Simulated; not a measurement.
# In2Ce4Ge4, PBE: a self-consistent calculation at fixed positions

Program: an electronic-structure code (development build), plane waves with its own PAW datasets. The cell is strained, with displaced atoms. It was generated, and needn't be a real material.

## Input

Lengths are in Å, energies in eV and positions fractional. Keys for the starting density, mixing and convergence are left out.

```yaml
crystal:
  lattice:
    - [7.558522, -0.008471, -0.01699]
    - [-0.008471, 7.559047, 0.006482]
    - [-0.009842, 0.003755, 4.375436]
  atoms:
    - { symbol: In, position: [0.999259, 0.996751, 0.000579] }
    - { symbol: In, position: [0.494048, 0.492716, 0.989924] }
    - { symbol: Ce, position: [0.191716, 0.674299, 0.469375] }
    - { symbol: Ce, position: [0.320728, 0.181599, 0.494941] }
    - { symbol: Ce, position: [0.820766, 0.314558, 0.52298] }
    - { symbol: Ce, position: [0.678359, 0.819911, 0.521475] }
    - { symbol: Ge, position: [0.395203, 0.875335, 0.975903] }
    - { symbol: Ge, position: [0.123175, 0.368206, 0.031291] }
    - { symbol: Ge, position: [0.634362, 0.119942, 0.004483] }
    - { symbol: Ge, position: [0.885476, 0.634516, 0.982922] }
kpoints:
  mp_grid: { grid: [3, 3, 4], shift: [0.0, 0.0, 0.5] }
magnetization:
  spin_polarized: false
scf:
  occupations: { method: fermi_dirac }
  lower_state_search: "off"
hamiltonian:
  pseudopotentials: { kind: paw }
  xc: pbe
basis:
  ecutwfc: 420
```

## Result

- Free energy: -54684.4441 eV per cell, -5468.4444 eV per atom (its zero depends on the PAW datasets)
- Energy extrapolated to zero smearing: -54683.9937 eV per cell
- Valence electrons: 130
- k-points at the start of the run: 18
- Spin: not polarised

Electrons near each atom are the smooth valence density's integral over a sphere (radii in Å: In 1.40, Ce 1.40, Ge 1.40). The spheres may overlap, only waves up to 11 Å⁻¹ are summed, and the values aren't ionic charges.

| Atom | Electrons |
|---|---|
| In 1 | 11.47 |
| In 2 | 11.48 |
| Ce 3 | 9.33 |
| Ce 4 | 9.33 |
| Ce 5 | 9.33 |
| Ce 6 | 9.36 |
| Ge 7 | 13.04 |
| Ge 8 | 13.02 |
| Ge 9 | 13.06 |
| Ge 10 | 12.98 |

Long-wave Fourier components of the smooth valence density, as its integral over the cell times exp(-iG·r), in electrons:

| h k l | d, Å | Re | Im |
|---|---|---|---|
| 0 1 0 | 7.559 | 1.19 | -0.21 |
| 1 0 0 | 7.559 | -0.62 | 0.53 |
| 1 -1 0 | 5.351 | -8.89 | 3.75 |
| 1 1 0 | 5.339 | -10.1 | 2.12 |
| 0 0 1 | 4.375 | 36.1 | 1.40 |
| 1 0 -1 | 3.794 | 4.57 | 3.83 |
| 0 1 1 | 3.790 | -1.64 | 1.96 |
| 0 1 -1 | 3.784 | 4.02 | -1.02 |
| 0 2 0 | 3.780 | 0.27 | 0.78 |
| 1 0 1 | 3.779 | -3.38 | -1.54 |
| 2 0 0 | 3.779 | 4.53 | 1.01 |
| 1 -1 -1 | 3.394 | -2.00 | 1.24 |
| 1 1 -1 | 3.387 | -3.92 | 1.39 |
| 1 -2 0 | 3.384 | -14.6 | 1.69 |

This state isn't known to be the ground state.
